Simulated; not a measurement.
# Ce4As4Cd3O4, PBE +U: a self-consistent calculation at fixed positions

Program: an electronic-structure code (development build), plane waves with its own PAW datasets. The cell is a crystal's, with a point defect. It was generated, and needn't be a real material.

## Input

Lengths are in Å, energies in eV and positions fractional. Keys for the starting density, mixing and convergence are left out.

```yaml
crystal:
  lattice:
    - [8.409794, -0.010701, 0.019068]
    - [-0.00535, 4.171251, -0.020712]
    - [4.225763, -0.05068, 9.211231]
  atoms:
    - { symbol: Ce, position: [0.064874, 0.22729, 0.1282], spin: 1.0 }
    - { symbol: Ce, position: [0.531945, 0.240023, 0.144227], spin: -1.0 }
    - { symbol: Ce, position: [0.42597, 0.716872, 0.876292], spin: 1.0 }
    - { symbol: Ce, position: [0.9374, 0.743311, 0.880661], spin: -1.0 }
    - { symbol: As, position: [0.290781, 0.341582, 0.694458] }
    - { symbol: As, position: [0.760062, 0.290381, 0.683857] }
    - { symbol: As, position: [0.222907, 0.763316, 0.304727] }
    - { symbol: As, position: [0.728017, 0.795749, 0.316087] }
    - { symbol: Cd, position: [0.127765, 0.266293, 0.490144] }
    - { symbol: Cd, position: [0.610991, 0.257856, 0.52876] }
    - { symbol: Cd, position: [0.365216, 0.715028, 0.483246] }
    - { symbol: O, position: [0.36885, 0.304595, 0.994514] }
    - { symbol: O, position: [0.863988, 0.21045, 0.027212] }
    - { symbol: O, position: [0.137545, 0.790614, 0.008991] }
    - { symbol: O, position: [0.605495, 0.716955, 0.994596] }
kpoints:
  mp_grid: { grid: [3, 4, 2], shift: [0.0, 0.0, 0.5] }
magnetization:
  spin_polarized: true
scf:
  occupations: { method: fermi_dirac, width: 0.1439 }
hamiltonian:
  pseudopotentials: { kind: paw }
  xc: pbe
  hubbard:
    sites: [{ species: Ce, l: f, u_eff: 5.5 }]
    projectors: all-electron-ortho-atomic
total_charge: -2
basis:
  ecutwfc: 420
```

## Result

- Free energy: -72748.1155 eV per cell, -4849.8744 eV per atom (its zero depends on the PAW datasets)
- Energy extrapolated to zero smearing: -72748.0574 eV per cell
- Valence electrons: 194
- k-points at the start of the run: 12
- Spin: collinear
- Total spin moment of the cell: about 0.0 μB

Electrons near each atom are the smooth valence density's integral over a sphere (radii in Å: Ce 1.40, As 1.40, Cd 1.40, O 0.95). The spheres may overlap, only waves up to 11 Å⁻¹ are summed, and the values aren't ionic charges. The spin moments are the program's own, from other spheres that don't overlap.

| Atom | Electrons | Spin moment, μB |
|---|---|---|
| Ce 1 | 9.51 | 0.90 |
| Ce 2 | 9.30 | -0.95 |
| Ce 3 | 9.66 | 0.88 |
| Ce 4 | 9.26 | -0.94 |
| As 5 | 14.29 | 0.00 |
| As 6 | 14.15 | 0.01 |
| As 7 | 14.25 | 0.00 |
| As 8 | 14.07 | 0.01 |
| Cd 9 | 18.84 | 0.00 |
| Cd 10 | 18.98 | 0.00 |
| Cd 11 | 18.97 | 0.00 |
| O 12 | 5.79 | -0.01 |
| O 13 | 5.68 | 0.01 |
| O 14 | 5.78 | -0.01 |
| O 15 | 5.68 | 0.01 |

Long-wave Fourier components of the smooth valence density, as its integral over the cell times exp(-iG·r), in electrons:

| h k l | d, Å | Re | Im |
|---|---|---|---|
| 0 0 1 | 9.201 | -25.3 | -2.03 |
| 1 0 1 | 7.662 | 8.78 | 5.59 |
| 1 0 0 | 7.636 | -17.2 | -18.0 |
| 1 0 2 | 4.967 | -0.97 | -9.83 |
| 1 0 -1 | 4.945 | 16.9 | 14.7 |
| 0 0 2 | 4.601 | 31.8 | -1.95 |
| 2 0 1 | 4.205 | 7.16 | 17.3 |
| 0 1 0 | 4.171 | -11.6 | -14.2 |
| 2 0 2 | 3.831 | 17.3 | -16.6 |
| 2 0 0 | 3.818 | -25.8 | -12.5 |
| 0 1 -1 | 3.813 | -18.3 | 30.7 |
| 0 1 1 | 3.785 | 31.9 | 1.23 |
| 1 -1 1 | 3.673 | 16.5 | -12.0 |
| 1 1 0 | 3.663 | 19.8 | 2.67 |

This state isn't known to be the ground state. An open f shell has many self-consistent states, and a run often ends in a higher one.
